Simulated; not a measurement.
# GeBaP2O8, PBE: a self-consistent calculation at fixed positions

Program: an electronic-structure code (development build), plane waves with its own PAW datasets. The cell is strained, with displaced atoms. It was generated, and needn't be a real material.

## Input

Lengths are in Å, energies in eV and positions fractional. Keys for the starting density, mixing and convergence are left out.

```yaml
crystal:
  lattice:
    - [3.817545, 2.447353, 0.016629]
    - [3.860716, -2.515117, 0.021453]
    - [0.60531, 0.001638, -7.402351]
  atoms:
    - { symbol: Ge, position: [0.012161, 0.004758, 0.996001] }
    - { symbol: Ba, position: [0.98744, 0.995025, 0.491304] }
    - { symbol: P, position: [0.37769, 0.365251, 0.801676] }
    - { symbol: P, position: [0.640581, 0.623059, 0.192038] }
    - { symbol: O, position: [0.238579, 0.232017, 0.948748] }
    - { symbol: O, position: [0.765057, 0.773341, 0.049289] }
    - { symbol: O, position: [0.305161, 0.323394, 0.612138] }
    - { symbol: O, position: [0.685294, 0.689487, 0.382606] }
    - { symbol: O, position: [0.731204, 0.222347, 0.828906] }
    - { symbol: O, position: [0.769342, 0.265505, 0.163507] }
    - { symbol: O, position: [0.263395, 0.759573, 0.176368] }
    - { symbol: O, position: [0.231702, 0.718835, 0.831192] }
kpoints:
  mp_grid: { grid: [4, 4, 3], shift: [0.5, 0.0, 0.5] }
magnetization:
  spin_polarized: false
scf:
  occupations: { method: fermi_dirac }
  lower_state_search: "off"
hamiltonian:
  pseudopotentials: { kind: paw }
  xc: pbe
basis:
  ecutwfc: 420
```

## Result

- Free energy: -16301.4706 eV per cell, -1358.4559 eV per atom (its zero depends on the PAW datasets)
- Energy extrapolated to zero smearing: -16301.4706 eV per cell
- Valence electrons: 82
- k-points at the start of the run: 24
- Spin: not polarised

Electrons near each atom are the smooth valence density's integral over a sphere (radii in Å: Ge 1.40, Ba 1.40, P 1.39, O 0.95). The spheres may overlap, only waves up to 11 Å⁻¹ are summed, and the values aren't ionic charges.

| Atom | Electrons |
|---|---|
| Ge 1 | 15.69 |
| Ba 2 | 7.41 |
| P 3 | 10.94 |
| P 4 | 10.45 |
| O 5 | 6.15 |
| O 6 | 6.11 |
| O 7 | 5.91 |
| O 8 | 5.93 |
| O 9 | 6.10 |
| O 10 | 6.05 |
| O 11 | 5.99 |
| O 12 | 6.06 |

Long-wave Fourier components of the smooth valence density, as the integral over the cell of the density times exp(-iG·r), in electrons:

| h k l | d, Å | Re | Im |
|---|---|---|---|
| 0 0 1 | 7.405 | 20.8 | -0.14 |
| 0 1 0 | 4.198 | 9.59 | -0.11 |
| 1 0 0 | 4.131 | 9.99 | -0.38 |
| 1 1 0 | 3.828 | 17.7 | 0.98 |
| 0 1 1 | 3.717 | 21.4 | -0.85 |
| 0 0 2 | 3.703 | 10.4 | 1.07 |
| 1 0 1 | 3.675 | 20.5 | -0.72 |
| 0 1 -1 | 3.590 | -3.48 | -0.63 |
| 1 0 -1 | 3.543 | -3.46 | -0.43 |
| 1 1 1 | 3.512 | -1.13 | -1.05 |
| 1 1 -1 | 3.299 | 22.0 | -0.85 |
| 0 1 2 | 2.834 | 12.1 | 0.42 |
| 1 0 2 | 2.818 | 12.4 | 0.07 |
| 1 1 2 | 2.769 | -2.31 | -0.44 |

This state isn't known to be the ground state.
